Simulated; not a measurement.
# Cu3NbBi4, RPBE: a self-consistent calculation at fixed positions

Program: an electronic-structure code (development build), plane waves with its own PAW datasets. The cell is a known structure type with other elements put in, at an estimated volume. It was generated, and needn't be a real material.

## Input

Lengths are in Å, energies in eV and positions fractional. Keys for the starting density, mixing and convergence are left out.

```yaml
crystal:
  lattice:
    - [5.839306, 0.0, 0.0]
    - [0.0, 5.839306, 0.0]
    - [0.0, 0.0, 5.839306]
  atoms:
    - { symbol: Cu, position: [0.0, 0.5, 0.5] }
    - { symbol: Cu, position: [0.5, 0.0, 0.5] }
    - { symbol: Cu, position: [0.5, 0.5, 0.0] }
    - { symbol: Nb, position: [0.5, 0.5, 0.5] }
    - { symbol: Bi, position: [0.2554, 0.2554, 0.2554] }
    - { symbol: Bi, position: [0.2554, 0.7446, 0.7446] }
    - { symbol: Bi, position: [0.7446, 0.7446, 0.2554] }
    - { symbol: Bi, position: [0.7446, 0.2554, 0.7446] }
kpoints:
  mp_grid: { grid: [3, 3, 3], shift: [0.0, 0.0, 0.0] }
magnetization:
  spin_polarized: false
scf:
  occupations: { method: fermi_dirac, width: 0.0372 }
  lower_state_search: "off"
hamiltonian:
  pseudopotentials: { kind: paw }
  xc: rpbe
basis:
  ecutwfc: 420
```

## Result

- Free energy: -74091.7117 eV per cell, -9261.4640 eV per atom (its zero depends on the PAW datasets)
- Energy extrapolated to zero smearing: -74091.6968 eV per cell
- Valence electrons: 130
- k-points at the start of the run: 4
- Spin: not polarised

Electrons near each atom are the smooth valence density's integral over a sphere (radii in Å: Cu 1.40, Nb 1.40, Bi 1.40). The spheres may overlap, only waves up to 11 Å⁻¹ are summed, and the values aren't ionic charges.

| Atom | Electrons |
|---|---|
| Cu 1 | 18.88 |
| Cu 2 | 18.88 |
| Cu 3 | 18.88 |
| Nb 4 | 12.14 |
| Bi 5 | 13.25 |
| Bi 6 | 13.25 |
| Bi 7 | 13.25 |
| Bi 8 | 13.25 |

Long-wave Fourier components of the smooth valence density, as its integral over the cell times exp(-iG·r), in electrons:

| h k l | d, Å | Re | Im |
|---|---|---|---|
| 0 0 1 | 5.839 | -30.0 | 0.00 |
| 0 1 0 | 5.839 | -30.0 | 0.00 |
| 1 0 0 | 5.839 | -30.0 | 0.00 |
| 0 1 1 | 4.129 | -7.02 | 0.00 |
| 0 1 -1 | 4.129 | -7.02 | 0.00 |
| 1 0 1 | 4.129 | -7.02 | 0.00 |
| 1 0 -1 | 4.129 | -7.02 | 0.00 |
| 1 1 0 | 4.129 | -7.02 | 0.00 |
| 1 -1 0 | 4.129 | -7.02 | 0.00 |
| 1 1 1 | 3.371 | 38.1 | 35.4 |
| 1 1 -1 | 3.371 | 38.1 | -35.4 |
| 1 -1 1 | 3.371 | 38.1 | -35.4 |
| 1 -1 -1 | 3.371 | 38.1 | 35.4 |
| 0 0 2 | 2.920 | 19.1 | 0.00 |

This state isn't known to be the ground state.
